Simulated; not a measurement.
# Er2Sb2, PBE +U: a self-consistent calculation at fixed positions

Program: an electronic-structure code (development build), plane waves with its own PAW datasets. The cell is a known structure type with other elements put in, at an estimated volume. It was generated, and needn't be a real material.

## Input

Lengths are in Å, energies in eV and positions fractional. Keys for the starting density, mixing and convergence are left out.

```yaml
crystal:
  lattice:
    - [6.01563674, 3.00781837, 3.00781837]
    - [3.00781837, 6.01563674, 3.00781837]
    - [3.00781837, 3.00781837, 6.01563674]
  symmetry: { detect: false, time_reversal: true }
  atoms:
    - { symbol: Er, position: [0.0, 0.0, 0.0], spin: 3.0 }
    - { symbol: Er, position: [0.5, 0.5, 0.5], spin: -3.0 }
    - { symbol: Sb, position: [0.25, 0.25, 0.25] }
    - { symbol: Sb, position: [0.75, 0.75, 0.75] }
kpoints:
  mp_grid: { grid: [5, 5, 5], shift: [0.0, 0.0, 0.0] }
magnetization:
  spin_polarized: true
scf:
  occupations: { method: gaussian, width: 0.0111 }
  lower_state_search: "off"
hamiltonian:
  pseudopotentials: { kind: paw }
  xc: pbe
  hubbard:
    projectors: all-electron-ortho-atomic
    sites: [{ l: f, u_eff: 4.03, site: 0 }, { l: f, u_eff: 4.03, site: 1 }]
basis:
  ecutwfc: 420
```

## Result

- Free energy: -37146.2698 eV per cell, -9286.5674 eV per atom (its zero depends on the PAW datasets)
- Energy extrapolated to zero smearing: -37146.2697 eV per cell
- Valence electrons: 74
- k-points at the start of the run: 63
- Spin: collinear
- Total spin moment of the cell: about 0.0 μB

Electrons near each atom are the smooth valence density's integral over a sphere (radii in Å: Er 1.40, Sb 1.40). The spheres may overlap, only waves up to 11 Å⁻¹ are summed, and the values aren't ionic charges. The spin moments are the program's own, from other spheres that don't overlap.

| Atom | Electrons | Spin moment, μB |
|---|---|---|
| Er 1 | 19.85 | 2.94 |
| Er 2 | 19.85 | -2.94 |
| Sb 3 | 13.38 | 0.00 |
| Sb 4 | 13.38 | 0.00 |

Long-wave Fourier components of the smooth valence density, as its integral over the cell times exp(-iG·r), in electrons:

| h k l | d, Å | Re | Im |
|---|---|---|---|
| 0 1 1 | 3.473 | 11.3 | 0.00 |
| 1 0 1 | 3.473 | 11.3 | 0.00 |
| 1 1 0 | 3.473 | 11.3 | 0.00 |
| 2 2 2 | 3.473 | 11.3 | 0.00 |
| 1 1 2 | 3.008 | 46.6 | 0.00 |
| 1 2 1 | 3.008 | 46.6 | 0.00 |
| 2 1 1 | 3.008 | 46.6 | 0.00 |
| 0 1 -1 | 2.127 | 34.1 | 0.00 |
| 1 0 -1 | 2.127 | 34.1 | 0.00 |
| 1 -1 0 | 2.127 | 34.1 | 0.00 |
| 2 3 3 | 2.127 | 34.1 | 0.00 |
| 3 2 3 | 2.127 | 34.1 | 0.00 |
| 3 3 2 | 2.127 | 34.1 | 0.00 |
| 0 0 2 | 1.814 | 7.75 | 0.00 |

This state isn't known to be the ground state. An open f shell has many self-consistent states, and a run often ends in a higher one.
